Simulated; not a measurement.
# NiHf, r2SCAN: a self-consistent calculation at fixed positions

Program: an electronic-structure code (development build), plane waves with its own PAW datasets. The cell is a known structure type with other elements put in, at an estimated volume. It was generated, and needn't be a real material.

## Input

Lengths are in Å, energies in eV and positions fractional. Keys for the starting density, mixing and convergence are left out.

```yaml
crystal:
  lattice:
    - [0.0, 2.296203, 2.296203]
    - [2.296203, 0.0, 2.296203]
    - [2.296203, 2.296203, 0.0]
  atoms:
    - { symbol: Ni, position: [0.5, 0.5, 0.5] }
    - { symbol: Hf, position: [0.0, 0.0, 0.0] }
kpoints:
  mp_grid: { grid: [7, 7, 7], shift: [0.0, 0.0, 0.0] }
magnetization:
  spin_polarized: false
scf:
  occupations: { method: cold, width: 0.0122 }
  lower_state_search: "off"
hamiltonian:
  pseudopotentials: { kind: paw }
  xc: r2scan
basis:
  ecutwfc: 500
```

## Result

- Free energy: -21576.1786 eV per cell, -10788.0893 eV per atom (its zero depends on the PAW datasets)
- Energy extrapolated to zero smearing: -21576.1786 eV per cell
- Valence electrons: 44
- k-points at the start of the run: 20
- Spin: not polarised

Electrons near each atom are the smooth valence density's integral over a sphere (radii in Å: Ni 1.38, Hf 1.40). The spheres may overlap, only waves up to 11 Å⁻¹ are summed, and the values aren't ionic charges.

| Atom | Electrons |
|---|---|
| Ni 1 | 19.09 |
| Hf 2 | 24.95 |

Long-wave Fourier components of the smooth valence density, as the integral over the cell of the density times exp(-iG·r), in electrons:

| h k l | d, Å | Re | Im |
|---|---|---|---|
| 0 0 1 | 2.651 | 3.19 | 0.00 |
| 0 1 0 | 2.651 | 3.19 | 0.00 |
| 1 0 0 | 2.651 | 3.19 | 0.00 |
| 1 1 1 | 2.651 | 3.19 | 0.00 |
| 0 1 1 | 2.296 | 25.7 | 0.00 |
| 1 0 1 | 2.296 | 25.7 | 0.00 |
| 1 1 0 | 2.296 | 25.7 | 0.00 |
| 0 1 -1 | 1.624 | 17.6 | 0.00 |
| 1 0 -1 | 1.624 | 17.6 | 0.00 |
| 1 1 2 | 1.624 | 17.6 | 0.00 |
| 1 2 1 | 1.624 | 17.6 | 0.00 |
| 1 -1 0 | 1.624 | 17.6 | 0.00 |
| 2 1 1 | 1.624 | 17.6 | 0.00 |
| 0 1 2 | 1.385 | -0.38 | 0.00 |

This state isn't known to be the ground state. Spin polarisation was switched off, and a magnetic state may lie much lower.
